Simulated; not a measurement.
# LuAl2O6Cl, PBE: a self-consistent calculation at fixed positions

Program: an electronic-structure code (development build), plane waves with its own PAW datasets. The cell is a known structure type with other elements put in, then strained and with its atoms displaced. It was generated, and needn't be a real material.

## Input

Lengths are in Å, energies in eV and positions fractional. Keys for the starting density, mixing and convergence are left out.

```yaml
crystal:
  lattice:
    - [5.448629, 0.045059, -0.021658]
    - [-2.685292, 4.467744, -0.224912]
    - [-0.030392, -0.381983, 7.59852]
  atoms:
    - { symbol: Lu, position: [0.018012, 0.011025, 0.990677] }
    - { symbol: Al, position: [0.337053, 0.679883, 0.007283] }
    - { symbol: Al, position: [0.650905, 0.308836, 0.998444] }
    - { symbol: O, position: [0.997498, 0.644638, 0.138394] }
    - { symbol: O, position: [0.379561, 0.367024, 0.128482] }
    - { symbol: O, position: [0.632797, 0.985142, 0.128781] }
    - { symbol: O, position: [0.348654, 0.982044, 0.866634] }
    - { symbol: O, position: [0.651401, 0.648956, 0.872411] }
    - { symbol: O, position: [0.00035, 0.366382, 0.855186] }
    - { symbol: Cl, position: [0.996639, 0.017827, 0.497294] }
kpoints:
  mp_grid: { grid: [4, 4, 3], shift: [0.0, 0.5, 0.0] }
magnetization:
  spin_polarized: false
scf:
  occupations: { method: fermi_dirac }
  lower_state_search: "off"
hamiltonian:
  pseudopotentials: { kind: paw }
  xc: pbe
basis:
  ecutwfc: 420
```

## Result

- Free energy: -20293.1000 eV per cell, -2029.3100 eV per atom (its zero depends on the PAW datasets)
- Energy extrapolated to zero smearing: -20292.8736 eV per cell
- Valence electrons: 74
- k-points at the start of the run: 24
- Spin: not polarised

Electrons near each atom are the smooth valence density's integral over a sphere (radii in Å: Lu 1.40, Al 1.40, O 0.95, Cl 1.28). The spheres may overlap, only waves up to 11 Å⁻¹ are summed, and the values aren't ionic charges.

| Atom | Electrons |
|---|---|
| Lu 1 | 23.37 |
| Al 2 | 3.39 |
| Al 3 | 3.16 |
| O 4 | 5.55 |
| O 5 | 5.64 |
| O 6 | 5.67 |
| O 7 | 5.70 |
| O 8 | 5.59 |
| O 9 | 5.54 |
| Cl 10 | 5.82 |

Long-wave Fourier components of the smooth valence density, as its integral over the cell times exp(-iG·r), in electrons:

| h k l | d, Å | Re | Im |
|---|---|---|---|
| 0 0 1 | 7.568 | 44.1 | 1.40 |
| 1 0 0 | 4.687 | 21.2 | -1.95 |
| 1 -1 0 | 4.619 | 21.3 | -0.73 |
| 0 1 0 | 4.472 | 21.5 | -0.32 |
| 1 0 -1 | 4.095 | 10.7 | -4.14 |
| 0 1 -1 | 4.035 | 12.2 | -0.85 |
| 1 -1 1 | 4.028 | 12.1 | -1.47 |
| 1 0 1 | 3.883 | 11.6 | 0.02 |
| 1 -1 -1 | 3.863 | 12.9 | -2.18 |
| 0 0 2 | 3.784 | 22.2 | 2.22 |
| 0 1 1 | 3.688 | 12.8 | 1.51 |
| 0 1 -2 | 3.047 | 21.1 | -3.73 |
| 1 0 -2 | 3.034 | 18.3 | -4.86 |
| 1 -1 2 | 2.998 | 21.3 | 1.25 |

This state isn't known to be the ground state.
